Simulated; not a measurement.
# Th2Te2, PBE: a self-consistent calculation at fixed positions

Program: an electronic-structure code (development build), plane waves with its own PAW datasets. The cell is strained, with displaced atoms. It was generated, and needn't be a real material.

## Input

Lengths are in Å, energies in eV and positions fractional. Keys for the starting density, mixing and convergence are left out.

```yaml
crystal:
  lattice:
    - [7.918535, 0.009007, 0.136897]
    - [0.004503, 3.966146, 0.014921]
    - [0.068449, 0.014921, 3.914045]
  atoms:
    - { symbol: Th, position: [0.229879, 0.423003, 0.550868] }
    - { symbol: Th, position: [0.777154, 0.506234, 0.536933] }
    - { symbol: Te, position: [0.020297, 0.076893, 0.962922] }
    - { symbol: Te, position: [0.450911, 0.013558, 0.948015] }
kpoints:
  mp_grid: { grid: [3, 5, 5], shift: [0.5, 0.0, 0.0] }
magnetization:
  spin_polarized: false
scf:
  occupations: { method: fermi_dirac }
  lower_state_search: "off"
hamiltonian:
  pseudopotentials: { kind: paw }
  xc: pbe
basis:
  ecutwfc: 420
```

## Result

- Free energy: -40429.1244 eV per cell, -10107.2811 eV per atom (its zero depends on the PAW datasets)
- Energy extrapolated to zero smearing: -40429.0613 eV per cell
- Valence electrons: 56
- k-points at the start of the run: 38
- Spin: not polarised

Electrons near each atom are the smooth valence density's integral over a sphere (radii in Å: Th 1.40, Te 1.40). The spheres may overlap, only waves up to 11 Å⁻¹ are summed, and the values aren't ionic charges.

| Atom | Electrons |
|---|---|
| Th 1 | 8.75 |
| Th 2 | 8.50 |
| Te 3 | 14.39 |
| Te 4 | 14.22 |

Long-wave Fourier components of the smooth valence density, as its integral over the cell times exp(-iG·r), in electrons:

| h k l | d, Å | Re | Im |
|---|---|---|---|
| 1 0 0 | 7.915 | 3.54 | -6.42 |
| 0 1 0 | 3.966 | 10.4 | -9.07 |
| 2 0 0 | 3.958 | 9.09 | 4.32 |
| 0 0 1 | 3.912 | 10.7 | 9.66 |
| 1 0 1 | 3.557 | 0.97 | -4.80 |
| 1 1 0 | 3.549 | -5.83 | -9.36 |
| 1 -1 0 | 3.543 | 1.22 | -0.53 |
| 1 0 -1 | 3.460 | -2.63 | -3.95 |
| 2 0 1 | 2.832 | 20.2 | 4.98 |
| 2 1 0 | 2.804 | 19.5 | -0.48 |
| 2 -1 0 | 2.799 | 21.5 | 5.95 |
| 0 1 1 | 2.796 | 23.4 | -0.39 |
| 0 1 -1 | 2.775 | 19.7 | -6.31 |
| 2 0 -1 | 2.735 | 21.4 | -0.24 |

This state isn't known to be the ground state.
